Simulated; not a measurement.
# Rb2Br6W, a composed functional: a self-consistent calculation at fixed positions

Program: an electronic-structure code (development build), plane waves with its own PAW datasets. The cell is strained, with displaced atoms. It was generated, and needn't be a real material.

## Input

Lengths are in Å, energies in eV and positions fractional. Keys for the starting density, mixing and convergence are left out.

```yaml
crystal:
  lattice:
    - [0.074495, 5.413826, 5.608553]
    - [5.308944, 0.212753, 5.470295]
    - [5.374864, 5.341487, 0.146833]
  atoms:
    - { symbol: Rb, position: [0.250265, 0.228511, 0.274674] }
    - { symbol: Rb, position: [0.755219, 0.745187, 0.758026] }
    - { symbol: Br, position: [0.767602, 0.229474, 0.248706] }
    - { symbol: Br, position: [0.236959, 0.756638, 0.253981] }
    - { symbol: Br, position: [0.233145, 0.764582, 0.760124] }
    - { symbol: Br, position: [0.772243, 0.243275, 0.742881] }
    - { symbol: Br, position: [0.244898, 0.238433, 0.757432] }
    - { symbol: Br, position: [0.77271, 0.771334, 0.217111] }
    - { symbol: W, position: [0.999508, 0.022906, 0.985533] }
kpoints:
  mp_grid: { grid: [3, 3, 3], shift: [0.0, 0.5, 0.0] }
magnetization:
  spin_polarized: false
scf:
  occupations: { method: methfessel_paxton, width: 0.047 }
  lower_state_search: "off"
hamiltonian:
  pseudopotentials: { kind: paw }
  xc:
    exchange: { pbe: { weight: 1.0, kappa: 1.04, mu: 0.2141 } }
    correlation: pbe
basis:
  ecutwfc: 420
```

## Result

- Free energy: -33623.7242 eV per cell, -3735.9694 eV per atom (its zero depends on the PAW datasets)
- Energy extrapolated to zero smearing: -33623.7240 eV per cell
- Valence electrons: 74
- k-points at the start of the run: 14
- Spin: not polarised

Electrons near each atom are the smooth valence density's integral over a sphere (radii in Å: Rb 1.40, Br 1.40, W 1.40). The spheres may overlap, only waves up to 11 Å⁻¹ are summed, and the values aren't ionic charges.

| Atom | Electrons |
|---|---|
| Rb 1 | 7.44 |
| Rb 2 | 7.44 |
| Br 3 | 6.13 |
| Br 4 | 6.08 |
| Br 5 | 6.12 |
| Br 6 | 6.14 |
| Br 7 | 6.12 |
| Br 8 | 6.11 |
| W 9 | 12.22 |

Long-wave Fourier components of the smooth valence density, as its integral over the cell times exp(-iG·r), in electrons:

| h k l | d, Å | Re | Im |
|---|---|---|---|
| 1 1 1 | 6.339 | 13.1 | -0.57 |
| 1 0 0 | 6.219 | 15.4 | -0.11 |
| 0 0 1 | 6.114 | 12.3 | 1.16 |
| 0 1 0 | 6.010 | 15.1 | -1.48 |
| 1 1 0 | 5.460 | 8.57 | -1.68 |
| 0 1 1 | 5.303 | 8.36 | 0.41 |
| 1 0 1 | 5.264 | 8.28 | 2.79 |
| 2 1 1 | 3.894 | 11.8 | -0.24 |
| 1 2 1 | 3.805 | 11.5 | -1.18 |
| 1 0 -1 | 3.803 | 11.6 | 0.68 |
| 1 1 2 | 3.787 | 11.3 | -0.14 |
| 0 1 -1 | 3.693 | 11.0 | 1.12 |
| 1 -1 0 | 3.688 | 11.4 | 0.47 |
| 2 2 1 | 3.331 | 7.95 | -1.40 |

This state isn't known to be the ground state.
